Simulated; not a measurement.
# Ni3RuSePb2, r2SCAN: a self-consistent calculation at fixed positions

Program: an electronic-structure code (development build), plane waves with its own PAW datasets. The cell is a crystal's, with a point defect. It was generated, and needn't be a real material.

## Input

Lengths are in Å, energies in eV and positions fractional. Keys for the starting density, mixing and convergence are left out.

```yaml
crystal:
  lattice:
    - [2.711147, 4.568177, 0.078577]
    - [-2.701881, 4.562827, 0.044092]
    - [0.026148, -2.983622, 4.476855]
  atoms:
    - { symbol: Ni, position: [0.993342, 0.997877, 0.508889] }
    - { symbol: Ni, position: [0.489567, 0.003706, 0.495061] }
    - { symbol: Ni, position: [0.999967, 0.49675, 0.494349] }
    - { symbol: Ru, position: [0.28974, 0.261573, 0.822989] }
    - { symbol: Se, position: [0.704918, 0.714027, 0.153995] }
    - { symbol: Pb, position: [0.508393, 0.481859, 0.488162] }
    - { symbol: Pb, position: [0.996324, 0.002811, 0.988588] }
kpoints:
  mp_grid: { grid: [4, 4, 4], shift: [0.0, 0.0, 0.0] }
magnetization:
  spin_polarized: false
scf:
  occupations: { method: gaussian, width: 0.1467 }
  lower_state_search: "off"
hamiltonian:
  pseudopotentials: { kind: paw }
  xc: r2scan
basis:
  ecutwfc: 500
```

## Result

- Free energy: -52742.0839 eV per cell, -7534.5834 eV per atom (its zero depends on the PAW datasets)
- Energy extrapolated to zero smearing: -52742.0313 eV per cell
- Valence electrons: 114
- k-points at the start of the run: 36
- Spin: not polarised

Electrons near each atom are the smooth valence density's integral over a sphere (radii in Å: Ni 1.38, Ru 1.40, Se 1.40, Pb 1.40). The spheres may overlap, only waves up to 11 Å⁻¹ are summed, and the values aren't ionic charges.

| Atom | Electrons |
|---|---|
| Ni 1 | 18.33 |
| Ni 2 | 18.68 |
| Ni 3 | 18.36 |
| Ru 4 | 15.68 |
| Se 5 | 15.57 |
| Pb 6 | 12.21 |
| Pb 7 | 12.16 |

Long-wave Fourier components of the smooth valence density, as its integral over the cell times exp(-iG·r), in electrons:

| h k l | d, Å | Re | Im |
|---|---|---|---|
| 0 0 1 | 4.516 | -34.2 | 0.30 |
| 1 0 0 | 4.440 | 8.99 | 0.87 |
| 0 1 0 | 4.404 | 11.9 | -1.50 |
| 1 1 -1 | 4.291 | 12.8 | -3.01 |
| 1 1 0 | 3.833 | -18.4 | -1.91 |
| 0 1 -1 | 3.830 | -18.8 | -0.68 |
| 1 0 -1 | 3.796 | -19.7 | -0.52 |
| 1 0 1 | 2.772 | 13.9 | 4.07 |
| 0 1 1 | 2.742 | 15.0 | 6.02 |
| 1 -1 0 | 2.706 | 19.1 | -2.31 |
| 1 1 -2 | 2.686 | 15.0 | -0.13 |
| 2 1 -1 | 2.654 | 18.7 | -2.93 |
| 1 2 -1 | 2.651 | 18.7 | 0.15 |
| 1 1 1 | 2.358 | -1.52 | -0.11 |

This state isn't known to be the ground state.
